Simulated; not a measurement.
# YSe, PBE with spin-orbit coupling: a self-consistent calculation at fixed positions

Program: an electronic-structure code (development build), plane waves with its own PAW datasets. The cell is a known structure type with other elements put in, at an estimated volume. It was generated, and needn't be a real material.

## Input

Lengths are in Å, energies in eV and positions fractional. Keys for the starting density, mixing and convergence are left out.

```yaml
crystal:
  lattice:
    - [0.0, 2.872833, 2.872833]
    - [2.872833, 0.0, 2.872833]
    - [2.872833, 2.872833, 0.0]
  atoms:
    - { symbol: "Y", position: [0.5, 0.5, 0.5] }
    - { symbol: Se, position: [0.0, 0.0, 0.0] }
kpoints:
  mp_grid: { grid: [5, 5, 5], shift: [0.0, 0.0, 0.0] }
magnetization:
  noncollinear: true
  spin_orbit: true
scf:
  occupations: { method: fermi_dirac, width: 0.0716 }
hamiltonian:
  pseudopotentials: { kind: paw_fr }
  xc: pbe
basis:
  ecutwfc: 420
```

## Result

- Free energy: -9322.2177 eV per cell, -4661.1089 eV per atom (its zero depends on the PAW datasets)
- Energy extrapolated to zero smearing: -9322.2055 eV per cell
- Valence electrons: 27
- k-points at the start of the run: 10
- Spin: spinor wavefunctions, with every site's spin moment under 0.01 μB

Electrons near each atom are the smooth valence density's integral over a sphere (radii in Å: Y 1.40, Se 1.40). The spheres may overlap, only waves up to 11 Å⁻¹ are summed, and the values aren't ionic charges.

| Atom | Electrons |
|---|---|
| Y 1 | 8.89 |
| Se 2 | 15.24 |

Long-wave Fourier components of the smooth valence density, as its integral over the cell times exp(-iG·r), in electrons:

| h k l | d, Å | Re | Im |
|---|---|---|---|
| 0 0 1 | 3.317 | 5.77 | 0.00 |
| 0 1 0 | 3.317 | 5.77 | 0.00 |
| 1 0 0 | 3.317 | 5.77 | 0.00 |
| 1 1 1 | 3.317 | 5.77 | 0.00 |
| 0 1 1 | 2.873 | 15.6 | 0.00 |
| 1 0 1 | 2.873 | 15.6 | 0.00 |
| 1 1 0 | 2.873 | 15.6 | 0.00 |
| 0 1 -1 | 2.031 | 10.8 | 0.00 |
| 1 0 -1 | 2.031 | 10.8 | 0.00 |
| 1 1 2 | 2.031 | 10.8 | 0.00 |
| 1 2 1 | 2.031 | 10.8 | 0.00 |
| 1 -1 0 | 2.031 | 10.8 | 0.00 |
| 2 1 1 | 2.031 | 10.8 | 0.00 |
| 0 1 2 | 1.732 | 4.60 | 0.00 |

This state isn't known to be the ground state.
